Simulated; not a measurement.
# F9Ta2Na2Ca3, a composed functional: a self-consistent calculation at fixed positions

Program: an electronic-structure code (development build), plane waves with its own PAW datasets. The cell is a known structure type with other elements put in, then strained and with its atoms displaced. It was generated, and needn't be a real material.

## Input

Lengths are in Å, energies in eV and positions fractional. Keys for the starting density, mixing and convergence are left out.

```yaml
crystal:
  lattice:
    - [2.986216, 5.0023, 0.06237]
    - [-3.082081, 5.057647, 0.165507]
    - [-3.19208, 1.885408, 8.045251]
  atoms:
    - { symbol: F, position: [0.152442, 0.020215, 0.311291] }
    - { symbol: F, position: [0.764743, 0.838338, 0.291277] }
    - { symbol: F, position: [0.333989, 0.495479, 0.328412] }
    - { symbol: F, position: [0.224248, 0.955691, 0.674815] }
    - { symbol: F, position: [0.594218, 0.168962, 0.695648] }
    - { symbol: F, position: [0.851211, 0.504038, 0.683107] }
    - { symbol: F, position: [0.26367, 0.72495, 0.022476] }
    - { symbol: F, position: [0.963198, 0.292332, 0.993927] }
    - { symbol: F, position: [0.768236, 0.997366, 0.007839] }
    - { symbol: Ta, position: [0.06222, 0.859067, 0.212527] }
    - { symbol: Ta, position: [0.930292, 0.152809, 0.801904] }
    - { symbol: Na, position: [0.187048, 0.58959, 0.612397] }
    - { symbol: Na, position: [0.776603, 0.437526, 0.37424] }
    - { symbol: Ca, position: [0.408285, 0.244302, 0.084114] }
    - { symbol: Ca, position: [0.643178, 0.733621, 0.872443] }
    - { symbol: Ca, position: [0.501769, 0.982942, 0.501607] }
kpoints:
  mp_grid: { grid: [4, 4, 3], shift: [0.0, 0.5, 0.0] }
magnetization:
  spin_polarized: false
scf:
  occupations: { method: gaussian, width: 0.0575 }
  lower_state_search: "off"
hamiltonian:
  pseudopotentials: { kind: paw }
  xc: { exchange: { b88: 0.8, rpw86: 0.2 }, correlation: pbesol }
basis:
  ecutwfc: 420
```

## Result

- Free energy: -35761.2526 eV per cell, -2235.0783 eV per atom (its zero depends on the PAW datasets)
- Energy extrapolated to zero smearing: -35761.2416 eV per cell
- Valence electrons: 137
- k-points at the start of the run: 24
- Spin: not polarised

Electrons near each atom are the smooth valence density's integral over a sphere (radii in Å: F 0.96, Ta 1.40, Na 1.40, Ca 1.40). The spheres may overlap, only waves up to 11 Å⁻¹ are summed, and the values aren't ionic charges.

| Atom | Electrons |
|---|---|
| F 1 | 6.86 |
| F 2 | 6.83 |
| F 3 | 6.83 |
| F 4 | 6.73 |
| F 5 | 6.74 |
| F 6 | 6.91 |
| F 7 | 6.73 |
| F 8 | 6.76 |
| F 9 | 6.80 |
| Ta 10 | 12.37 |
| Ta 11 | 11.79 |
| Na 12 | 8.38 |
| Na 13 | 8.39 |
| Ca 14 | 8.57 |
| Ca 15 | 8.62 |
| Ca 16 | 8.55 |

Long-wave Fourier components of the smooth valence density, as its integral over the cell times exp(-iG·r), in electrons:

| h k l | d, Å | Re | Im |
|---|---|---|---|
| 0 0 1 | 7.946 | 3.73 | 0.14 |
| 0 1 1 | 5.169 | 17.4 | -5.47 |
| 1 0 0 | 5.030 | 10.1 | 2.33 |
| 1 1 0 | 4.873 | 9.68 | -0.07 |
| 1 0 -1 | 4.740 | 16.3 | 5.98 |
| 1 1 1 | 4.707 | 20.9 | -1.88 |
| 0 1 0 | 4.701 | 14.5 | 2.42 |
| 0 1 2 | 4.040 | -5.09 | -6.43 |
| 0 0 2 | 3.973 | -10.7 | -0.57 |
| 1 0 1 | 3.886 | -2.79 | 3.50 |
| 1 1 -1 | 3.760 | -4.15 | 6.52 |
| 1 1 2 | 3.539 | 9.25 | 3.39 |
| 1 0 -2 | 3.510 | 5.68 | -3.38 |
| 0 1 -1 | 3.435 | -0.65 | -1.97 |

This state isn't known to be the ground state.
